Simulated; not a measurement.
# Ru4Ge4Lu4, r2SCAN: a self-consistent calculation at fixed positions

Program: an electronic-structure code (development build), plane waves with its own PAW datasets. The cell is strained, with displaced atoms. It was generated, and needn't be a real material.

## Input

Lengths are in Å, energies in eV and positions fractional. Keys for the starting density, mixing and convergence are left out.

```yaml
crystal:
  lattice:
    - [7.24588, 0.096956, 0.066048]
    - [0.060098, 4.301384, -0.038819]
    - [0.07022, -0.066582, 7.171323]
  atoms:
    - { symbol: Ru, position: [0.180007, 0.222563, 0.592148] }
    - { symbol: Ru, position: [0.371825, 0.755524, 0.050779] }
    - { symbol: Ru, position: [0.680126, 0.236842, 0.938365] }
    - { symbol: Ru, position: [0.84157, 0.716253, 0.429602] }
    - { symbol: Ge, position: [0.801942, 0.197363, 0.610464] }
    - { symbol: Ge, position: [0.694354, 0.735185, 0.08887] }
    - { symbol: Ge, position: [0.289282, 0.289963, 0.893869] }
    - { symbol: Ge, position: [0.205244, 0.745126, 0.409097] }
    - { symbol: Lu, position: [0.451985, 0.270319, 0.281734] }
    - { symbol: Lu, position: [0.014834, 0.74615, 0.814512] }
    - { symbol: Lu, position: [0.001297, 0.229393, 0.167092] }
    - { symbol: Lu, position: [0.474784, 0.817127, 0.719192] }
kpoints:
  mp_grid: { grid: [3, 4, 3], shift: [0.0, 0.5, 0.0] }
magnetization:
  spin_polarized: false
scf:
  occupations: { method: cold, width: 0.0739 }
  lower_state_search: "off"
hamiltonian:
  pseudopotentials: { kind: paw }
  xc: r2scan
basis:
  ecutwfc: 500
```

## Result

- Free energy: -99755.5795 eV per cell, -8312.9650 eV per atom (its zero depends on the PAW datasets)
- Energy extrapolated to zero smearing: -99755.5792 eV per cell
- Valence electrons: 220
- k-points at the start of the run: 18
- Spin: not polarised

Electrons near each atom are the smooth valence density's integral over a sphere (radii in Å: Ru 1.40, Ge 1.40, Lu 1.40). The spheres may overlap, only waves up to 11 Å⁻¹ are summed, and the values aren't ionic charges.

| Atom | Electrons |
|---|---|
| Ru 1 | 15.37 |
| Ru 2 | 15.58 |
| Ru 3 | 15.37 |
| Ru 4 | 15.13 |
| Ge 5 | 13.17 |
| Ge 6 | 13.49 |
| Ge 7 | 13.58 |
| Ge 8 | 13.24 |
| Lu 9 | 22.97 |
| Lu 10 | 22.94 |
| Lu 11 | 22.89 |
| Lu 12 | 23.12 |

Long-wave Fourier components of the smooth valence density, as its integral over the cell times exp(-iG·r), in electrons:

| h k l | d, Å | Re | Im |
|---|---|---|---|
| 1 0 0 | 7.243 | -0.81 | -11.7 |
| 0 0 1 | 7.170 | 13.8 | 6.36 |
| 1 0 1 | 5.145 | -7.57 | 6.62 |
| 1 0 -1 | 5.047 | -12.0 | 2.36 |
| 0 1 0 | 4.300 | 8.35 | -0.55 |
| 1 1 0 | 3.743 | -5.03 | -0.72 |
| 0 1 -1 | 3.718 | 22.8 | -13.5 |
| 0 1 1 | 3.657 | -29.8 | 8.93 |
| 1 -1 0 | 3.653 | -0.06 | 3.82 |
| 2 0 0 | 3.621 | 16.4 | 16.2 |
| 0 0 2 | 3.585 | -15.4 | -2.78 |
| 1 1 -1 | 3.327 | 4.51 | -4.15 |
| 1 1 1 | 3.309 | 3.26 | -6.31 |
| 1 -1 1 | 3.289 | -4.16 | -9.35 |

This state isn't known to be the ground state.
